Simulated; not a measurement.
# OC2H5F, r2SCAN: a self-consistent calculation at fixed positions

Program: an electronic-structure code (development build), plane waves with its own PAW datasets. The system is an isolated atom, molecule or cluster in a periodic box.

## Input

Lengths are in Å, energies in eV and positions fractional. Keys for the starting density, mixing and convergence are left out.

```yaml
crystal:
  lattice:
    - [13.96158, 0.0, 0.0]
    - [0.0, 14.785937, 0.0]
    - [0.0, 0.0, 14.979922]
  atoms:
    - { symbol: O, position: [0.467291639, 0.554740815, 0.564929275] }
    - { symbol: C, position: [0.488083662, 0.544235582, 0.476633385] }
    - { symbol: C, position: [0.532259386, 0.458878937, 0.453830449] }
    - { symbol: H, position: [0.524380454, 0.545198404, 0.602603945] }
    - { symbol: H, position: [0.538195097, 0.597390285, 0.466954885] }
    - { symbol: H, position: [0.426381695, 0.561792173, 0.435854833] }
    - { symbol: H, position: [0.573618305, 0.458222402, 0.397396055] }
    - { symbol: F, position: [0.452332559, 0.402609715, 0.432680251] }
    - { symbol: H, position: [0.563771774, 0.432637784, 0.509444847] }
kpoints:
  mp_grid: { grid: [1, 1, 1], shift: [0.0, 0.0, 0.0] }
magnetization:
  spin_polarized: false
scf:
  occupations: { method: fermi_dirac }
  lower_state_search: "off"
hamiltonian:
  pseudopotentials: { kind: paw }
  xc: r2scan
basis:
  ecutwfc: 500
```

## Result

- Free energy: -1960.0766 eV per cell, -217.7863 eV per atom (its zero depends on the PAW datasets)
- Energy extrapolated to zero smearing: -1960.0766 eV per cell
- Valence electrons: 26
- k-points at the start of the run: 1
- Spin: not polarised

Electrons near each atom are the smooth valence density's integral over a sphere (radii in Å: O 0.95, C 1.06, H 0.66, F 0.96). The spheres may overlap, only waves up to 11 Å⁻¹ are summed, and the values aren't ionic charges.

| Atom | Electrons |
|---|---|
| O 1 | 6.05 |
| C 2 | 5.13 |
| C 3 | 5.00 |
| H 4 | 1.01 |
| H 5 | 0.94 |
| H 6 | 0.89 |
| H 7 | 0.98 |
| F 8 | 6.82 |
| H 9 | 0.99 |

Long-wave Fourier components of the smooth valence density, as its integral over the cell times exp(-iG·r), in electrons:

| h k l | d, Å | Re | Im |
|---|---|---|---|
| 0 0 1 | 14.980 | -23.8 | -2.71 |
| 0 1 0 | 14.786 | -23.2 | -1.42 |
| 1 0 0 | 13.962 | -24.7 | -2.24 |
| 0 1 1 | 10.523 | 18.6 | 3.40 |
| 0 1 -1 | 10.523 | 23.9 | -0.94 |
| 1 0 1 | 10.213 | 22.5 | 4.49 |
| 1 0 -1 | 10.213 | 22.7 | -0.46 |
| 1 1 0 | 10.151 | 21.8 | 3.09 |
| 1 -1 0 | 10.151 | 22.3 | 0.57 |
| 1 1 1 | 8.403 | -17.5 | -4.21 |
| 1 1 -1 | 8.403 | -22.4 | -1.26 |
| 1 -1 1 | 8.403 | -22.9 | -3.04 |
| 1 -1 -1 | 8.403 | -17.9 | 1.90 |
| 0 0 2 | 7.490 | 17.9 | 4.85 |

This state isn't known to be the ground state.
